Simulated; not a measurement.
# Y3P2O8, r2SCAN: a self-consistent calculation at fixed positions

Program: an electronic-structure code (development build), plane waves with its own PAW datasets. The cell is a known structure type with other elements put in, at an estimated volume. It was generated, and needn't be a real material.

## Input

Lengths are in Å, energies in eV and positions fractional. Keys for the starting density, mixing and convergence are left out.

```yaml
crystal:
  lattice:
    - [5.35697, 0.0, 0.0]
    - [-2.678485, 4.639275, 0.0]
    - [-2.678485, 1.546425, 6.352899]
  atoms:
    - { symbol: "Y", position: [0.0, 0.0, 0.0] }
    - { symbol: "Y", position: [0.2036, 0.7964, 0.6108] }
    - { symbol: "Y", position: [0.7964, 0.2036, 0.3892] }
    - { symbol: P, position: [0.4052, 0.5948, 0.2156] }
    - { symbol: P, position: [0.5948, 0.4052, 0.7844] }
    - { symbol: O, position: [0.3235, 0.6765, 0.9705] }
    - { symbol: O, position: [0.6765, 0.3235, 0.0295] }
    - { symbol: O, position: [0.2736, 0.7264, 0.2981] }
    - { symbol: O, position: [0.2736, 0.2491, 0.2981] }
    - { symbol: O, position: [0.7509, 0.7264, 0.2981] }
    - { symbol: O, position: [0.7264, 0.2736, 0.7019] }
    - { symbol: O, position: [0.2491, 0.2736, 0.7019] }
    - { symbol: O, position: [0.7264, 0.7509, 0.7019] }
kpoints:
  mp_grid: { grid: [4, 4, 3], shift: [0.0, 0.0, 0.0] }
magnetization:
  spin_polarized: false
scf:
  occupations: { method: tetrahedron }
  lower_state_search: "off"
hamiltonian:
  pseudopotentials: { kind: paw }
  xc: r2scan
basis:
  ecutwfc: 500
```

## Result

- Free energy: -17659.7190 eV per cell, -1358.4399 eV per atom (its zero depends on the PAW datasets)
- Valence electrons: 91
- k-points at the start of the run: 17
- Spin: not polarised

Electrons near each atom are the smooth valence density's integral over a sphere (radii in Å: Y 1.40, P 1.39, O 0.95). The spheres may overlap, only waves up to 11 Å⁻¹ are summed, and the values aren't ionic charges.

| Atom | Electrons |
|---|---|
| Y 1 | 8.78 |
| Y 2 | 8.94 |
| Y 3 | 8.94 |
| P 4 | 9.32 |
| P 5 | 9.32 |
| O 6 | 5.90 |
| O 7 | 5.90 |
| O 8 | 5.91 |
| O 9 | 5.91 |
| O 10 | 5.91 |
| O 11 | 5.91 |
| O 12 | 5.91 |
| O 13 | 5.91 |

Long-wave Fourier components of the smooth valence density, as its integral over the cell times exp(-iG·r), in electrons:

| h k l | d, Å | Re | Im |
|---|---|---|---|
| 0 0 1 | 6.353 | -2.24 | 0.00 |
| 0 1 0 | 4.508 | -0.79 | 0.00 |
| 1 0 0 | 4.508 | -0.79 | 0.00 |
| 1 -1 -1 | 4.508 | -0.79 | 0.00 |
| 0 1 1 | 4.171 | 1.34 | 0.00 |
| 1 0 -1 | 4.171 | 1.34 | 0.00 |
| 1 -1 0 | 4.171 | 1.34 | 0.00 |
| 0 1 -1 | 3.324 | -2.96 | 0.00 |
| 1 0 1 | 3.324 | -2.96 | 0.00 |
| 1 -1 -2 | 3.324 | -2.96 | 0.00 |
| 0 0 2 | 3.176 | -9.61 | 0.00 |
| 0 1 2 | 2.945 | 8.96 | 0.00 |
| 1 0 -2 | 2.945 | 8.96 | 0.00 |
| 1 -1 1 | 2.945 | 8.96 | 0.00 |

This state isn't known to be the ground state.
